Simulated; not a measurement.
# Rb2Cl6Pt, PBE: a self-consistent calculation at fixed positions

Program: an electronic-structure code (development build), plane waves with its own PAW datasets. The cell is a known structure type with other elements put in, then strained and with its atoms displaced. It was generated, and needn't be a real material.

## Input

Lengths are in Å, energies in eV and positions fractional. Keys for the starting density, mixing and convergence are left out.

```yaml
crystal:
  lattice:
    - [0.037694, 5.017368, 5.225625]
    - [4.941782, 0.305463, 4.957856]
    - [5.195387, 5.003204, 0.051858]
  atoms:
    - { symbol: Rb, position: [0.248266, 0.25523, 0.247805] }
    - { symbol: Rb, position: [0.751902, 0.750076, 0.745398] }
    - { symbol: Cl, position: [0.240385, 0.237653, 0.765042] }
    - { symbol: Cl, position: [0.761018, 0.760965, 0.238788] }
    - { symbol: Cl, position: [0.760082, 0.241105, 0.235868] }
    - { symbol: Cl, position: [0.246552, 0.760936, 0.764304] }
    - { symbol: Cl, position: [0.246971, 0.752326, 0.245371] }
    - { symbol: Cl, position: [0.760834, 0.247093, 0.755256] }
    - { symbol: Pt, position: [0.005104, 0.985025, 0.009139] }
kpoints:
  mp_grid: { grid: [3, 4, 3], shift: [0.0, 0.0, 0.5] }
magnetization:
  spin_polarized: false
scf:
  occupations: { method: cold, width: 0.0755 }
  lower_state_search: "off"
hamiltonian:
  pseudopotentials: { kind: paw }
  xc: pbe
basis:
  ecutwfc: 420
```

## Result

- Free energy: -25545.5686 eV per cell, -2838.3965 eV per atom (its zero depends on the PAW datasets)
- Energy extrapolated to zero smearing: -25545.5686 eV per cell
- Valence electrons: 78
- k-points at the start of the run: 19
- Spin: not polarised

Electrons near each atom are the smooth valence density's integral over a sphere (radii in Å: Rb 1.40, Cl 1.28, Pt 1.40). The spheres may overlap, only waves up to 11 Å⁻¹ are summed, and the values aren't ionic charges.

| Atom | Electrons |
|---|---|
| Rb 1 | 7.45 |
| Rb 2 | 7.45 |
| Cl 3 | 6.16 |
| Cl 4 | 6.19 |
| Cl 5 | 6.18 |
| Cl 6 | 6.20 |
| Cl 7 | 6.22 |
| Cl 8 | 6.18 |
| Pt 9 | 16.92 |

Long-wave Fourier components of the smooth valence density, as its integral over the cell times exp(-iG·r), in electrons:

| h k l | d, Å | Re | Im |
|---|---|---|---|
| 1 1 1 | 5.915 | 18.3 | 0.00 |
| 1 0 0 | 5.843 | 17.3 | -0.51 |
| 0 0 1 | 5.822 | 17.6 | -0.87 |
| 0 1 0 | 5.441 | 16.5 | 1.37 |
| 1 1 0 | 5.054 | 12.6 | 0.59 |
| 0 1 1 | 5.039 | 12.7 | 0.47 |
| 1 0 1 | 4.843 | 12.3 | -1.68 |
| 1 0 -1 | 3.653 | 14.0 | 0.01 |
| 2 1 1 | 3.619 | 13.8 | -0.14 |
| 1 1 2 | 3.603 | 13.8 | -0.12 |
| 1 2 1 | 3.490 | 13.5 | 1.24 |
| 1 -1 0 | 3.390 | 13.0 | -1.08 |
| 0 1 -1 | 3.386 | 13.0 | 1.22 |
| 2 1 0 | 3.115 | 10.2 | 0.29 |

This state isn't known to be the ground state.
